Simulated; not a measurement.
# S2HoRb, PBE: a self-consistent calculation at fixed positions

Program: an electronic-structure code (development build), plane waves with its own PAW datasets. The cell is a known structure type with other elements put in, then strained and with its atoms displaced. It was generated, and needn't be a real material.

## Input

Lengths are in Å, energies in eV and positions fractional. Keys for the starting density, mixing and convergence are left out.

```yaml
crystal:
  lattice:
    - [2.191484, 3.494879, 0.010194]
    - [-1.99537, 3.381652, 0.041102]
    - [-2.118942, 1.14524, 7.404906]
  atoms:
    - { symbol: S, position: [0.263132, 0.519765, 0.734869] }
    - { symbol: S, position: [0.743122, 0.47644, 0.275761] }
    - { symbol: Ho, position: [0.600165, 0.9934, 0.510266] }
    - { symbol: Rb, position: [0.964293, 0.963973, 0.015391] }
kpoints:
  mp_grid: { grid: [5, 5, 3], shift: [0.5, 0.5, 0.5] }
magnetization:
  spin_polarized: true
scf:
  occupations: { method: fermi_dirac }
hamiltonian:
  pseudopotentials: { kind: paw }
  xc: pbe
basis:
  ecutwfc: 420
```

## Result

- Free energy: -16396.9288 eV per cell, -4099.2322 eV per atom (its zero depends on the PAW datasets)
- Energy extrapolated to zero smearing: -16396.9129 eV per cell
- Valence electrons: 42
- k-points at the start of the run: 38
- Spin: collinear
- Total spin moment of the cell: about 4.0 μB

Electrons near each atom are the smooth valence density's integral over a sphere (radii in Å: S 1.32, Ho 1.40, Rb 1.40). The spheres may overlap, only waves up to 11 Å⁻¹ are summed, and the values aren't ionic charges. The spin moments are the program's own, from other spheres that don't overlap.

| Atom | Electrons | Spin moment, μB |
|---|---|---|
| S 1 | 5.33 | 0.04 |
| S 2 | 5.39 | 0.04 |
| Ho 3 | 18.74 | 3.79 |
| Rb 4 | 7.55 | 0.00 |

Long-wave Fourier components of the smooth valence density, as its integral over the cell times exp(-iG·r), in electrons:

| h k l | d, Å | Re | Im |
|---|---|---|---|
| 0 0 1 | 7.380 | -12.7 | 0.53 |
| 0 0 2 | 3.690 | 13.2 | -2.48 |
| 1 0 0 | 3.611 | -7.53 | 10.0 |
| 1 0 -1 | 3.484 | 10.5 | -6.45 |
| 0 1 1 | 3.455 | -9.79 | 0.98 |
| 1 1 0 | 3.385 | -6.33 | 10.1 |
| 0 1 0 | 3.305 | 12.6 | 1.57 |
| 1 1 1 | 3.295 | 9.49 | -6.83 |
| 1 0 1 | 3.047 | 20.2 | -8.43 |
| 0 1 2 | 2.979 | 22.8 | -1.32 |
| 1 1 -1 | 2.898 | 19.5 | -4.32 |
| 1 0 -2 | 2.830 | -6.22 | 7.87 |
| 1 1 2 | 2.734 | -5.63 | 9.26 |
| 0 1 -1 | 2.711 | -7.78 | -0.14 |

This state isn't known to be the ground state. An open f shell has many self-consistent states, and a run often ends in a higher one.
